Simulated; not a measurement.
# Ni2MnGe, r2SCAN: a self-consistent calculation at fixed positions

Program: an electronic-structure code (development build), plane waves with its own PAW datasets. The cell is a known structure type with other elements put in, at an estimated volume. It was generated, and needn't be a real material.

## Input

Lengths are in Å, energies in eV and positions fractional. Keys for the starting density, mixing and convergence are left out.

```yaml
crystal:
  lattice:
    - [0.0, 2.869096, 2.869096]
    - [2.869096, 0.0, 2.869096]
    - [2.869096, 2.869096, 0.0]
  atoms:
    - { symbol: Ni, position: [0.25, 0.25, 0.25] }
    - { symbol: Ni, position: [0.75, 0.75, 0.75] }
    - { symbol: Mn, position: [0.0, 0.0, 0.0] }
    - { symbol: Ge, position: [0.5, 0.5, 0.5] }
kpoints:
  mp_grid: { grid: [5, 5, 5], shift: [0.0, 0.0, 0.0] }
magnetization:
  spin_polarized: false
scf:
  occupations: { method: gaussian, width: 0.0219 }
  lower_state_search: "off"
hamiltonian:
  pseudopotentials: { kind: paw }
  xc: r2scan
basis:
  ecutwfc: 500
```

## Result

- Free energy: -19896.4099 eV per cell, -4974.1025 eV per atom (its zero depends on the PAW datasets)
- Energy extrapolated to zero smearing: -19896.4096 eV per cell
- Valence electrons: 65
- k-points at the start of the run: 10
- Spin: not polarised

Electrons near each atom are the smooth valence density's integral over a sphere (radii in Å: Ni 1.38, Mn 1.40, Ge 1.40). The spheres may overlap, only waves up to 11 Å⁻¹ are summed, and the values aren't ionic charges.

| Atom | Electrons |
|---|---|
| Ni 1 | 17.92 |
| Ni 2 | 17.92 |
| Mn 3 | 14.61 |
| Ge 4 | 13.25 |

Long-wave Fourier components of the smooth valence density, as the integral over the cell of the density times exp(-iG·r), in electrons:

| h k l | d, Å | Re | Im |
|---|---|---|---|
| 0 0 1 | 3.313 | 0.85 | 0.00 |
| 0 1 0 | 3.313 | 0.85 | 0.00 |
| 1 0 0 | 3.313 | 0.85 | 0.00 |
| 1 1 1 | 3.313 | 0.85 | 0.00 |
| 0 1 1 | 2.869 | -7.18 | 0.00 |
| 1 0 1 | 2.869 | -7.18 | 0.00 |
| 1 1 0 | 2.869 | -7.18 | 0.00 |
| 0 1 -1 | 2.029 | 36.1 | 0.00 |
| 1 0 -1 | 2.029 | 36.1 | 0.00 |
| 1 1 2 | 2.029 | 36.1 | 0.00 |
| 1 2 1 | 2.029 | 36.1 | 0.00 |
| 1 -1 0 | 2.029 | 36.1 | 0.00 |
| 2 1 1 | 2.029 | 36.1 | 0.00 |
| 0 1 2 | 1.730 | -0.10 | 0.00 |

This state isn't known to be the ground state. Spin polarisation was switched off, and a magnetic state may lie much lower.
